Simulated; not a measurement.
# Mg6Al4Si6, PBEsol: a self-consistent calculation at fixed positions

Program: an electronic-structure code (development build), plane waves with its own PAW datasets. The cell is a known structure type with other elements put in, at an estimated volume. It was generated, and needn't be a real material.

## Input

Lengths are in Å, energies in eV and positions fractional. Keys for the starting density, mixing and convergence are left out.

```yaml
crystal:
  lattice:
    - [4.784481, 0.0, 0.0]
    - [-1.268075, 6.382631, 0.0]
    - [-2.116273, -1.971593, 7.151098]
  atoms:
    - { symbol: Mg, position: [0.0379, 0.29782, 0.41027] }
    - { symbol: Mg, position: [0.9621, 0.70218, 0.58973] }
    - { symbol: Mg, position: [0.13449, 0.31956, 0.05623] }
    - { symbol: Mg, position: [0.86551, 0.68044, 0.94377] }
    - { symbol: Mg, position: [0.36147, 0.02378, 0.22702] }
    - { symbol: Mg, position: [0.63853, 0.97622, 0.77298] }
    - { symbol: Al, position: [0.0633, 0.6522, 0.2757] }
    - { symbol: Al, position: [0.9367, 0.3478, 0.7243] }
    - { symbol: Al, position: [0.4058, 0.6734, 0.0383] }
    - { symbol: Al, position: [0.5942, 0.3266, 0.9617] }
    - { symbol: Si, position: [0.2808, 0.0509, 0.5372] }
    - { symbol: Si, position: [0.7192, 0.9491, 0.4628] }
    - { symbol: Si, position: [0.5428, 0.4147, 0.3476] }
    - { symbol: Si, position: [0.4572, 0.5853, 0.6524] }
    - { symbol: Si, position: [0.8222, 0.0191, 0.1174] }
    - { symbol: Si, position: [0.1778, 0.9809, 0.8826] }
kpoints:
  mp_grid: { grid: [4, 3, 3], shift: [0.0, 0.0, 0.5] }
magnetization:
  spin_polarized: false
scf:
  occupations: { method: fermi_dirac, width: 0.0182 }
  lower_state_search: "off"
hamiltonian:
  pseudopotentials: { kind: paw }
  xc: pbesol
basis:
  ecutwfc: 420
```

## Result

- Free energy: -17288.6476 eV per cell, -1080.5405 eV per atom (its zero depends on the PAW datasets)
- Energy extrapolated to zero smearing: -17288.6443 eV per cell
- Valence electrons: 96
- k-points at the start of the run: 19
- Spin: not polarised

Electrons near each atom are the smooth valence density's integral over a sphere (radii in Å: Mg 1.40, Al 1.40, Si 1.40). The spheres may overlap, only waves up to 11 Å⁻¹ are summed, and the values aren't ionic charges.

| Atom | Electrons |
|---|---|
| Mg 1 | 9.76 |
| Mg 2 | 9.76 |
| Mg 3 | 9.93 |
| Mg 4 | 9.93 |
| Mg 5 | 9.89 |
| Mg 6 | 9.89 |
| Al 7 | 2.26 |
| Al 8 | 2.26 |
| Al 9 | 2.45 |
| Al 10 | 2.45 |
| Si 11 | 3.60 |
| Si 12 | 3.60 |
| Si 13 | 3.53 |
| Si 14 | 3.53 |
| Si 15 | 3.72 |
| Si 16 | 3.72 |

Long-wave Fourier components of the smooth valence density, as its integral over the cell times exp(-iG·r), in electrons:

| h k l | d, Å | Re | Im |
|---|---|---|---|
| 0 0 1 | 7.151 | 2.90 | 0.00 |
| 0 1 0 | 6.153 | 7.05 | 0.00 |
| 0 1 -1 | 5.432 | 15.9 | 0.00 |
| 1 0 -1 | 4.479 | 13.0 | 0.00 |
| 1 0 0 | 4.438 | 13.5 | 0.00 |
| 1 -1 0 | 4.158 | -0.71 | 0.00 |
| 0 1 1 | 4.151 | -14.7 | 0.00 |
| 1 -1 -1 | 3.807 | 4.05 | 0.00 |
| 0 0 2 | 3.575 | 5.69 | 0.00 |
| 0 1 -2 | 3.525 | -21.8 | 0.00 |
| 1 1 -1 | 3.460 | 7.75 | 0.00 |
| 1 -1 1 | 3.413 | 4.95 | 0.00 |
| 1 0 -2 | 3.371 | 28.2 | 0.00 |
| 1 0 1 | 3.318 | -17.6 | 0.00 |

This state isn't known to be the ground state.
